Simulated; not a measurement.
# Ca2Cl4H8, r2SCAN: a self-consistent calculation at fixed positions

Program: an electronic-structure code (development build), plane waves with its own PAW datasets. The cell is a known structure type with other elements put in, then strained and with its atoms displaced. It was generated, and needn't be a real material.

## Input

Lengths are in Å, energies in eV and positions fractional. Keys for the starting density, mixing and convergence are left out.

```yaml
crystal:
  lattice:
    - [5.674194, -0.003449, -0.088966]
    - [2.84088, -6.193067, 0.036]
    - [0.088921, 0.073334, -5.460021]
  atoms:
    - { symbol: Ca, position: [0.255119, 0.49355, 0.752103] }
    - { symbol: Ca, position: [0.747276, 0.506533, 0.255683] }
    - { symbol: Cl, position: [0.565696, 0.839227, 0.757159] }
    - { symbol: Cl, position: [0.92196, 0.167444, 0.749677] }
    - { symbol: Cl, position: [0.419673, 0.165151, 0.2504] }
    - { symbol: Cl, position: [0.088116, 0.831015, 0.253687] }
    - { symbol: H, position: [0.47571, 0.699492, 0.915242] }
    - { symbol: H, position: [0.0254, 0.298422, 0.914377] }
    - { symbol: H, position: [0.689861, 0.301326, 0.578359] }
    - { symbol: H, position: [0.82091, 0.694092, 0.590047] }
    - { symbol: H, position: [0.520039, 0.29891, 0.092011] }
    - { symbol: H, position: [0.978498, 0.712554, 0.075562] }
    - { symbol: H, position: [0.301912, 0.698988, 0.416951] }
    - { symbol: H, position: [0.187978, 0.31601, 0.411703] }
kpoints:
  mp_grid: { grid: [4, 3, 4], shift: [0.5, 0.5, 0.5] }
magnetization:
  spin_polarized: false
scf:
  occupations: { method: gaussian, width: 0.0163 }
  lower_state_search: "off"
hamiltonian:
  pseudopotentials: { kind: paw }
  xc: r2scan
basis:
  ecutwfc: 500
```

## Result

- Free energy: -8098.4748 eV per cell, -578.4625 eV per atom (its zero depends on the PAW datasets)
- Energy extrapolated to zero smearing: -8098.4743 eV per cell
- Valence electrons: 56
- k-points at the start of the run: 24
- Spin: not polarised

Electrons near each atom are the smooth valence density's integral over a sphere (radii in Å: Ca 1.40, Cl 1.28, H 0.66). The spheres may overlap, only waves up to 11 Å⁻¹ are summed, and the values aren't ionic charges.

| Atom | Electrons |
|---|---|
| Ca 1 | 8.44 |
| Ca 2 | 8.42 |
| Cl 3 | 6.28 |
| Cl 4 | 6.28 |
| Cl 5 | 6.31 |
| Cl 6 | 6.31 |
| H 7 | 0.63 |
| H 8 | 0.64 |
| H 9 | 0.64 |
| H 10 | 0.61 |
| H 11 | 0.63 |
| H 12 | 0.64 |
| H 13 | 0.66 |
| H 14 | 0.63 |

Long-wave Fourier components of the smooth valence density, as its integral over the cell times exp(-iG·r), in electrons:

| h k l | d, Å | Re | Im |
|---|---|---|---|
| 0 1 0 | 6.190 | -7.09 | -0.01 |
| 0 0 1 | 5.457 | -0.10 | 0.07 |
| 1 1 0 | 5.160 | 0.00 | -0.35 |
| 1 0 0 | 5.153 | -0.54 | -0.77 |
| 0 1 -1 | 4.148 | -0.28 | 0.00 |
| 0 1 1 | 4.040 | 1.02 | 0.29 |
| 1 0 1 | 3.824 | 3.26 | -0.29 |
| 1 1 1 | 3.784 | -2.78 | 0.15 |
| 1 1 -1 | 3.716 | 2.19 | 0.03 |
| 1 0 -1 | 3.674 | -3.79 | -0.21 |
| 1 2 0 | 3.340 | 0.60 | -0.12 |
| 1 -1 0 | 3.334 | -0.07 | -0.21 |
| 0 2 0 | 3.095 | 0.85 | 0.18 |
| 1 -1 1 | 2.897 | -24.2 | 0.49 |

This state isn't known to be the ground state.
